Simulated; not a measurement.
# La2Se4Al2O2, PBE: a self-consistent calculation at fixed positions

Program: an electronic-structure code (development build), plane waves with its own PAW datasets. The cell is a slab in vacuum. It was generated, and needn't be a real material.

## Input

Lengths are in Å, energies in eV and positions fractional. Keys for the starting density, mixing and convergence are left out.

```yaml
crystal:
  lattice:
    - [8.544343, 0.0, 0.0]
    - [-0.03245, -8.375877, 0.0]
    - [0.0, 0.0, 10.664319]
  atoms:
    - { symbol: La, position: [0.777522, 0.247097, 0.150438] }
    - { symbol: La, position: [0.197672, 0.435365, 0.088029] }
    - { symbol: Se, position: [0.809265, 0.647743, 0.225173] }
    - { symbol: Se, position: [0.192995, 0.06678, 0.014369] }
    - { symbol: Se, position: [0.541111, 0.970643, 0.236863] }
    - { symbol: Se, position: [0.472802, 0.708452, 0.014655] }
    - { symbol: Al, position: [0.02714, 0.888615, 0.137621] }
    - { symbol: Al, position: [0.494691, 0.681899, 0.242677] }
    - { symbol: O, position: [0.952767, 0.045212, 0.240893] }
    - { symbol: O, position: [0.047601, 0.361416, 0.253804] }
kpoints:
  mp_grid: { grid: [2, 2, 1], shift: [0.0, 0.5, 0.0] }
magnetization:
  spin_polarized: false
scf:
  occupations: { method: fermi_dirac }
  lower_state_search: "off"
hamiltonian:
  pseudopotentials: { kind: paw }
  xc: pbe
basis:
  ecutwfc: 420
```

## Result

- Free energy: -36587.0242 eV per cell, -3658.7024 eV per atom (its zero depends on the PAW datasets)
- Energy extrapolated to zero smearing: -36586.8460 eV per cell
- Valence electrons: 104
- k-points at the start of the run: 2
- Spin: not polarised

Electrons near each atom are the smooth valence density's integral over a sphere (radii in Å: La 1.40, Se 1.40, Al 1.40, O 0.95). The spheres may overlap, only waves up to 11 Å⁻¹ are summed, and the values aren't ionic charges.

| Atom | Electrons |
|---|---|
| La 1 | 8.04 |
| La 2 | 8.16 |
| Se 3 | 14.74 |
| Se 4 | 14.88 |
| Se 5 | 14.84 |
| Se 6 | 14.84 |
| Al 7 | 2.17 |
| Al 8 | 1.91 |
| O 9 | 5.54 |
| O 10 | 5.44 |

Long-wave Fourier components of the smooth valence density, as its integral over the cell times exp(-iG·r), in electrons:

| h k l | d, Å | Re | Im |
|---|---|---|---|
| 0 0 1 | 10.664 | 50.3 | -63.2 |
| 1 0 0 | 8.544 | -2.90 | 0.88 |
| 0 1 0 | 8.376 | 10.4 | 8.20 |
| 1 0 1 | 6.668 | 12.7 | -19.5 |
| 1 0 -1 | 6.668 | -23.3 | -12.3 |
| 0 1 1 | 6.587 | 7.52 | -1.02 |
| 0 1 -1 | 6.587 | 1.25 | 8.39 |
| 1 -1 0 | 5.993 | 3.69 | 16.4 |
| 1 1 0 | 5.970 | -17.5 | -29.8 |
| 0 0 2 | 5.332 | -11.8 | -27.7 |
| 1 -1 1 | 5.224 | 17.3 | 14.9 |
| 1 -1 -1 | 5.224 | -0.10 | 3.10 |
| 1 1 1 | 5.209 | -3.79 | -1.80 |
| 1 1 -1 | 5.209 | 10.2 | -43.9 |

This state isn't known to be the ground state.
